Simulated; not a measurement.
# Zn4Si2O8, PBE: a self-consistent calculation at fixed positions

Program: an electronic-structure code (development build), plane waves with its own PAW datasets. The cell is strained, with displaced atoms. It was generated, and needn't be a real material.

## Input

Lengths are in Å, energies in eV and positions fractional. Keys for the starting density, mixing and convergence are left out.

```yaml
crystal:
  lattice:
    - [-3.446497, 3.268014, 3.230882]
    - [3.427042, -3.527674, 3.491273]
    - [3.373006, 3.454182, -3.512364]
  atoms:
    - { symbol: Zn, position: [0.369515, 0.278499, 0.418688] }
    - { symbol: Zn, position: [0.717969, 0.117321, 0.095664] }
    - { symbol: Zn, position: [0.860684, 0.972092, 0.589227] }
    - { symbol: Zn, position: [0.033957, 0.617265, 0.902386] }
    - { symbol: Si, position: [0.50534, 0.497033, 0.013617] }
    - { symbol: Si, position: [0.256435, 0.758992, 0.510956] }
    - { symbol: O, position: [0.620991, 0.444191, 0.797387] }
    - { symbol: O, position: [0.551438, 0.348332, 0.172384] }
    - { symbol: O, position: [0.653568, 0.858967, 0.219436] }
    - { symbol: O, position: [0.185768, 0.366627, 0.797382] }
    - { symbol: O, position: [0.139842, 0.419664, 0.328264] }
    - { symbol: O, position: [0.191504, 0.887829, 0.303297] }
    - { symbol: O, position: [0.087912, 0.798385, 0.674971] }
    - { symbol: O, position: [0.584323, 0.893823, 0.708829] }
kpoints:
  mp_grid: { grid: [4, 4, 4], shift: [0.5, 0.0, 0.5] }
magnetization:
  spin_polarized: false
scf:
  occupations: { method: fermi_dirac }
  lower_state_search: "off"
hamiltonian:
  pseudopotentials: { kind: paw }
  xc: pbe
basis:
  ecutwfc: 420
```

## Result

- Free energy: -19093.4498 eV per cell, -1363.8178 eV per atom (its zero depends on the PAW datasets)
- Energy extrapolated to zero smearing: -19093.4498 eV per cell
- Valence electrons: 104
- k-points at the start of the run: 32
- Spin: not polarised

Electrons near each atom are the smooth valence density's integral over a sphere (radii in Å: Zn 1.40, Si 1.40, O 0.95). The spheres may overlap, only waves up to 11 Å⁻¹ are summed, and the values aren't ionic charges.

| Atom | Electrons |
|---|---|
| Zn 1 | 12.13 |
| Zn 2 | 11.95 |
| Zn 3 | 12.08 |
| Zn 4 | 11.60 |
| Si 5 | 7.82 |
| Si 6 | 7.49 |
| O 7 | 5.91 |
| O 8 | 5.90 |
| O 9 | 5.83 |
| O 10 | 5.95 |
| O 11 | 5.87 |
| O 12 | 5.82 |
| O 13 | 5.86 |
| O 14 | 5.97 |

Long-wave Fourier components of the smooth valence density, as the integral over the cell of the density times exp(-iG·r), in electrons:

| h k l | d, Å | Re | Im |
|---|---|---|---|
| 0 1 -1 | 4.944 | 1.17 | 3.95 |
| 1 -1 0 | 4.828 | 1.01 | 1.89 |
| 1 0 -1 | 4.792 | 0.28 | -0.22 |
| 0 1 0 | 4.757 | 2.84 | -2.70 |
| 0 0 1 | 4.722 | -2.21 | 0.95 |
| 1 0 0 | 4.561 | 0.47 | 1.57 |
| 1 -1 -1 | 3.399 | -18.2 | -1.45 |
| 1 1 -1 | 3.353 | 1.61 | 0.44 |
| 1 -1 1 | 3.353 | -17.6 | -0.66 |
| 1 -2 1 | 2.839 | -21.1 | -0.95 |
| 0 2 -1 | 2.824 | 0.90 | -26.3 |
| 1 1 -2 | 2.817 | -1.79 | 28.5 |
| 1 -2 0 | 2.816 | -2.53 | 25.1 |
| 0 1 -2 | 2.803 | -1.13 | 20.3 |

This state isn't known to be the ground state.
